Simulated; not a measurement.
# Sm2P4Cu2, PBE: a self-consistent calculation at fixed positions

Program: an electronic-structure code (development build), plane waves with its own PAW datasets. The cell is disordered. It was generated, and needn't be a real material.

## Input

Lengths are in Å, energies in eV and positions fractional. Keys for the starting density, mixing and convergence are left out.

```yaml
crystal:
  lattice:
    - [6.070956, -0.381234, -0.368385]
    - [-0.458111, 5.327365, 0.19829]
    - [-0.63596, 1.025689, 5.134326]
  atoms:
    - { symbol: Sm, position: [0.321258, 0.564968, 0.491799] }
    - { symbol: Sm, position: [0.136454, 0.949977, 0.834213] }
    - { symbol: P, position: [0.52622, 0.066181, 0.205048] }
    - { symbol: P, position: [0.966761, 0.03663, 0.275705] }
    - { symbol: Cu, position: [0.82987, 0.599817, 0.511099] }
    - { symbol: Cu, position: [0.629881, 0.13585, 0.657681] }
    - { symbol: P, position: [0.687845, 0.782696, 0.045162] }
    - { symbol: P, position: [0.908653, 0.459699, 0.074294] }
kpoints:
  mp_grid: { grid: [3, 4, 4], shift: [0.0, 0.5, 0.0] }
magnetization:
  spin_polarized: false
scf:
  occupations: { method: fermi_dirac }
  lower_state_search: "off"
hamiltonian:
  pseudopotentials: { kind: paw }
  xc: pbe
basis:
  ecutwfc: 420
```

## Result

- Free energy: -32753.7485 eV per cell, -4094.2186 eV per atom (its zero depends on the PAW datasets)
- Energy extrapolated to zero smearing: -32752.9540 eV per cell
- Valence electrons: 90
- k-points at the start of the run: 24
- Spin: not polarised

Electrons near each atom are the smooth valence density's integral over a sphere (radii in Å: Sm 1.40, P 1.39, Cu 1.40). The spheres may overlap, only waves up to 11 Å⁻¹ are summed, and the values aren't ionic charges.

| Atom | Electrons |
|---|---|
| Sm 1 | 13.68 |
| Sm 2 | 13.79 |
| P 3 | 4.47 |
| P 4 | 4.66 |
| Cu 5 | 18.52 |
| Cu 6 | 18.45 |
| P 7 | 4.78 |
| P 8 | 4.53 |

Long-wave Fourier components of the smooth valence density, as its integral over the cell times exp(-iG·r), in electrons:

| h k l | d, Å | Re | Im |
|---|---|---|---|
| 1 0 0 | 5.946 | 1.11 | 13.4 |
| 0 1 0 | 5.163 | 1.84 | 6.30 |
| 0 0 1 | 5.053 | -25.7 | 16.1 |
| 1 0 -1 | 4.200 | 8.46 | -8.00 |
| 1 -1 0 | 4.128 | -10.1 | -14.9 |
| 0 1 1 | 4.083 | 26.6 | 9.80 |
| 1 -1 -1 | 3.769 | -3.81 | 10.0 |
| 1 1 0 | 3.704 | 0.13 | 9.39 |
| 1 0 1 | 3.576 | 3.48 | -14.6 |
| 0 1 -1 | 3.272 | 12.9 | -16.1 |
| 1 1 1 | 3.070 | -1.43 | -3.90 |
| 2 0 0 | 2.973 | -12.4 | -3.63 |
| 1 1 -1 | 2.911 | 13.7 | -17.2 |
| 1 -1 1 | 2.825 | 15.2 | -6.10 |

This state isn't known to be the ground state.
